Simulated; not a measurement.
# Zr2SAu2, PBE: a self-consistent calculation at fixed positions

Program: an electronic-structure code (development build), plane waves with its own PAW datasets. The cell is a known structure type with other elements put in, at an estimated volume. It was generated, and needn't be a real material.

## Input

Lengths are in Å, energies in eV and positions fractional. Keys for the starting density, mixing and convergence are left out.

```yaml
crystal:
  lattice:
    - [1.995462, 3.45624, 0.0]
    - [-1.995462, 3.45624, 0.0]
    - [0.0, 0.0, 7.09842]
  atoms:
    - { symbol: Zr, position: [0.6667, 0.6666, 0.2793] }
    - { symbol: Zr, position: [0.3333, 0.3334, 0.7207] }
    - { symbol: S, position: [0.0, 0.0, 0.0] }
    - { symbol: Au, position: [0.6667, 0.6666, 0.6287] }
    - { symbol: Au, position: [0.3333, 0.3334, 0.3713] }
kpoints:
  mp_grid: { grid: [5, 5, 3], shift: [0.0, 0.0, 0.5] }
magnetization:
  spin_polarized: false
scf:
  occupations: { method: fermi_dirac }
  lower_state_search: "off"
hamiltonian:
  pseudopotentials: { kind: paw }
  xc: pbe
basis:
  ecutwfc: 420
```

## Result

- Free energy: -35565.4590 eV per cell, -7113.0918 eV per atom (its zero depends on the PAW datasets)
- Energy extrapolated to zero smearing: -35565.3985 eV per cell
- Valence electrons: 68
- k-points at the start of the run: 24
- Spin: not polarised

Electrons near each atom are the smooth valence density's integral over a sphere (radii in Å: Zr 1.40, S 1.32, Au 1.40). The spheres may overlap, only waves up to 11 Å⁻¹ are summed, and the values aren't ionic charges.

| Atom | Electrons |
|---|---|
| Zr 1 | 10.66 |
| Zr 2 | 10.66 |
| S 3 | 5.21 |
| Au 4 | 18.57 |
| Au 5 | 18.57 |

Long-wave Fourier components of the smooth valence density, as its integral over the cell times exp(-iG·r), in electrons:

| h k l | d, Å | Re | Im |
|---|---|---|---|
| 0 0 1 | 7.098 | -22.4 | 0.00 |
| 0 0 2 | 3.549 | -11.0 | 0.00 |
| 0 1 0 | 3.456 | -16.6 | 0.00 |
| 1 0 0 | 3.456 | -16.6 | 0.00 |
| 1 1 0 | 3.456 | -16.6 | 0.00 |
| 0 1 1 | 3.107 | 7.63 | 0.00 |
| 0 1 -1 | 3.107 | 16.9 | 0.00 |
| 1 0 1 | 3.107 | 7.62 | 0.00 |
| 1 0 -1 | 3.107 | 16.9 | 0.00 |
| 1 1 1 | 3.107 | 16.9 | 0.00 |
| 1 1 -1 | 3.107 | 7.62 | 0.00 |
| 0 1 2 | 2.476 | 20.0 | 0.00 |
| 0 1 -2 | 2.476 | -7.02 | 0.00 |
| 1 0 2 | 2.476 | 20.0 | 0.00 |

This state isn't known to be the ground state.
